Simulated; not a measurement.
# O6Ca2Br2, a composed functional: a self-consistent calculation at fixed positions

Program: an electronic-structure code (development build), plane waves with its own PAW datasets. The cell is a known structure type with other elements put in, at an estimated volume. It was generated, and needn't be a real material.

## Input

Lengths are in Å, energies in eV and positions fractional. Keys for the starting density, mixing and convergence are left out.

```yaml
crystal:
  lattice:
    - [3.421759, 0.0, 0.0]
    - [1.71088, -5.429764, 0.0]
    - [0.0, 0.0, -8.048125]
  atoms:
    - { symbol: O, position: [0.916, 0.168, 0.75] }
    - { symbol: O, position: [0.084, 0.832, 0.25] }
    - { symbol: Ca, position: [0.2508, 0.4984, 0.75] }
    - { symbol: Ca, position: [0.7492, 0.5016, 0.25] }
    - { symbol: O, position: [0.6245, 0.751, 0.9553] }
    - { symbol: O, position: [0.3755, 0.249, 0.4553] }
    - { symbol: O, position: [0.3755, 0.249, 0.0447] }
    - { symbol: O, position: [0.6245, 0.751, 0.5447] }
    - { symbol: Br, position: [0.0, 0.0, 0.0] }
    - { symbol: Br, position: [0.0, 0.0, 0.5] }
kpoints:
  mp_grid: { grid: [6, 4, 3], shift: [0.0, 0.0, 0.0] }
magnetization:
  spin_polarized: false
scf:
  occupations: { method: fermi_dirac }
  lower_state_search: "off"
hamiltonian:
  pseudopotentials: { kind: paw }
  xc: { exchange: { b88: 0.9, pbe: 0.1 }, correlation: pbe }
basis:
  ecutwfc: 420
```

## Result

- Free energy: -12632.5637 eV per cell, -1263.2564 eV per atom (its zero depends on the PAW datasets)
- Energy extrapolated to zero smearing: -12632.5136 eV per cell
- Valence electrons: 70
- k-points at the start of the run: 28
- Spin: not polarised

Electrons near each atom are the smooth valence density's integral over a sphere (radii in Å: O 0.95, Ca 1.40, Br 1.40). The spheres may overlap, only waves up to 11 Å⁻¹ are summed, and the values aren't ionic charges.

| Atom | Electrons |
|---|---|
| O 1 | 5.48 |
| O 2 | 5.48 |
| Ca 3 | 8.33 |
| Ca 4 | 8.33 |
| O 5 | 5.47 |
| O 6 | 5.47 |
| O 7 | 5.47 |
| O 8 | 5.47 |
| Br 9 | 5.88 |
| Br 10 | 5.88 |

Long-wave Fourier components of the smooth valence density, as its integral over the cell times exp(-iG·r), in electrons:

| h k l | d, Å | Re | Im |
|---|---|---|---|
| 0 1 0 | 5.430 | -0.08 | 0.00 |
| 0 1 1 | 4.501 | 3.58 | 0.00 |
| 0 1 -1 | 4.501 | -3.58 | 0.00 |
| 0 0 2 | 4.024 | 1.14 | 0.00 |
| 1 0 0 | 3.264 | 0.55 | 0.00 |
| 1 1 0 | 3.264 | 0.55 | 0.00 |
| 0 1 2 | 3.233 | 13.1 | 0.00 |
| 0 1 -2 | 3.233 | 13.1 | 0.00 |
| 1 0 1 | 3.024 | 3.27 | 0.00 |
| 1 0 -1 | 3.024 | -3.27 | 0.00 |
| 1 1 1 | 3.024 | -3.27 | 0.00 |
| 1 1 -1 | 3.024 | 3.27 | 0.00 |
| 0 2 0 | 2.715 | -6.47 | 0.00 |
| 0 2 1 | 2.572 | 6.41 | 0.00 |

This state isn't known to be the ground state.
